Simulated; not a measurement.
# Cs4B2P4, r2SCAN: a self-consistent calculation at fixed positions

Program: an electronic-structure code (development build), plane waves with its own PAW datasets. The cell is a known structure type with other elements put in, at an estimated volume. It was generated, and needn't be a real material.

## Input

Lengths are in Å, energies in eV and positions fractional. Keys for the starting density, mixing and convergence are left out.

```yaml
crystal:
  lattice:
    - [0.0, 0.0, 5.974489]
    - [6.810975, -3.597614, 2.987244]
    - [6.810975, 3.597614, -2.987244]
  atoms:
    - { symbol: Cs, position: [0.3364, 0.0147, 0.6875] }
    - { symbol: Cs, position: [0.6636, 0.9853, 0.3125] }
    - { symbol: Cs, position: [0.1636, 0.6875, 0.0147] }
    - { symbol: Cs, position: [0.8364, 0.3125, 0.9853] }
    - { symbol: B, position: [0.25, 0.5, 0.5] }
    - { symbol: B, position: [0.75, 0.5, 0.5] }
    - { symbol: P, position: [0.348, 0.7393, 0.4353] }
    - { symbol: P, position: [0.652, 0.2607, 0.5647] }
    - { symbol: P, position: [0.152, 0.4353, 0.7393] }
    - { symbol: P, position: [0.848, 0.5647, 0.2607] }
kpoints:
  mp_grid: { grid: [4, 3, 3], shift: [0.0, 0.5, 0.5] }
magnetization:
  spin_polarized: false
scf:
  occupations: { method: fermi_dirac }
  lower_state_search: "off"
hamiltonian:
  pseudopotentials: { kind: paw }
  xc: r2scan
basis:
  ecutwfc: 500
```

## Result

- Free energy: -26094.9687 eV per cell, -2609.4969 eV per atom (its zero depends on the PAW datasets)
- Energy extrapolated to zero smearing: -26094.8442 eV per cell
- Valence electrons: 62
- k-points at the start of the run: 14
- Spin: not polarised

Electrons near each atom are the smooth valence density's integral over a sphere (radii in Å: Cs 1.40, B 1.15, P 1.39). The spheres may overlap, only waves up to 11 Å⁻¹ are summed, and the values aren't ionic charges.

| Atom | Electrons |
|---|---|
| Cs 1 | 6.71 |
| Cs 2 | 6.71 |
| Cs 3 | 6.71 |
| Cs 4 | 6.71 |
| B 5 | 2.55 |
| B 6 | 2.55 |
| P 7 | 4.40 |
| P 8 | 4.40 |
| P 9 | 4.40 |
| P 10 | 4.40 |

Long-wave Fourier components of the smooth valence density, as its integral over the cell times exp(-iG·r), in electrons:

| h k l | d, Å | Re | Im |
|---|---|---|---|
| 0 1 1 | 6.811 | 4.59 | 0.00 |
| 0 0 1 | 6.362 | -4.81 | 0.00 |
| 0 1 0 | 6.362 | -4.81 | 0.00 |
| 0 1 2 | 3.840 | -11.6 | 0.00 |
| 0 2 1 | 3.840 | -11.6 | 0.00 |
| 1 1 1 | 3.810 | 6.28 | 0.00 |
| 1 -1 -1 | 3.810 | -6.28 | 0.00 |
| 1 0 -2 | 3.810 | 6.28 | 0.00 |
| 1 2 0 | 3.810 | -6.28 | 0.00 |
| 0 1 -1 | 3.598 | -7.74 | 0.00 |
| 0 2 2 | 3.405 | -14.7 | 0.00 |
| 0 0 2 | 3.181 | 3.20 | 0.00 |
| 0 2 0 | 3.181 | 3.20 | 0.00 |
| 1 0 1 | 3.006 | 12.1 | 0.00 |

This state isn't known to be the ground state.
